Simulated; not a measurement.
# HfC2H6, PBE: a self-consistent calculation at fixed positions

Program: an electronic-structure code (development build), plane waves with its own PAW datasets. The system is an isolated atom, molecule or cluster in a periodic box.

## Input

Lengths are in Å, energies in eV and positions fractional. Keys for the starting density, mixing and convergence are left out.

```yaml
crystal:
  lattice:
    - [14.088198, 0.0, 0.0]
    - [0.0, 16.270384, 0.0]
    - [0.0, 0.0, 16.600527]
  atoms:
    - { symbol: Hf, position: [0.580603009, 0.530557708, 0.513406207] }
    - { symbol: C, position: [0.532310451, 0.410365115, 0.578576045] }
    - { symbol: H, position: [0.462951113, 0.38649577, 0.549994076] }
    - { symbol: H, position: [0.578828126, 0.363147398, 0.570354432] }
    - { symbol: H, position: [0.522324545, 0.420567821, 0.64407468] }
    - { symbol: C, position: [0.473604885, 0.581328083, 0.412386034] }
    - { symbol: H, position: [0.419396991, 0.534293545, 0.408941412] }
    - { symbol: H, position: [0.457515079, 0.636852602, 0.430137476] }
    - { symbol: H, position: [0.517083675, 0.578240695, 0.35592532] }
kpoints:
  mp_grid: { grid: [1, 1, 1], shift: [0.0, 0.0, 0.0] }
magnetization:
  spin_polarized: false
scf:
  occupations: { method: fermi_dirac }
  lower_state_search: "off"
hamiltonian:
  pseudopotentials: { kind: paw }
  xc: pbe
basis:
  ecutwfc: 420
```

## Result

- Free energy: -16314.8481 eV per cell, -1812.7609 eV per atom (its zero depends on the PAW datasets)
- Energy extrapolated to zero smearing: -16314.8315 eV per cell
- Valence electrons: 40
- k-points at the start of the run: 1
- Spin: not polarised

Electrons near each atom are the smooth valence density's integral over a sphere (radii in Å: Hf 1.40, C 1.06, H 0.66). The spheres may overlap, only waves up to 11 Å⁻¹ are summed, and the values aren't ionic charges.

| Atom | Electrons |
|---|---|
| Hf 1 | 23.66 |
| C 2 | 4.40 |
| H 3 | 0.79 |
| H 4 | 0.96 |
| H 5 | 0.84 |
| C 6 | 4.48 |
| H 7 | 0.87 |
| H 8 | 1.02 |
| H 9 | 0.82 |

Long-wave Fourier components of the smooth valence density, as its integral over the cell times exp(-iG·r), in electrons:

| h k l | d, Å | Re | Im |
|---|---|---|---|
| 0 0 1 | 16.601 | -37.0 | 1.72 |
| 0 1 0 | 16.270 | -36.5 | 4.25 |
| 1 0 0 | 14.088 | -35.4 | 12.1 |
| 0 1 1 | 11.620 | 37.2 | -5.65 |
| 0 1 -1 | 11.620 | 30.7 | -2.57 |
| 1 0 1 | 10.742 | 30.4 | -13.3 |
| 1 0 -1 | 10.742 | 34.9 | -10.4 |
| 1 1 0 | 10.650 | 31.2 | -15.3 |
| 1 -1 0 | 10.650 | 33.3 | -8.02 |
| 1 1 1 | 8.964 | -29.9 | 16.1 |
| 1 1 -1 | 8.964 | -27.6 | 13.7 |
| 1 -1 1 | 8.964 | -26.0 | 9.35 |
| 1 -1 -1 | 8.964 | -36.1 | 6.48 |
| 0 0 2 | 8.300 | 29.5 | -3.55 |

This state isn't known to be the ground state.
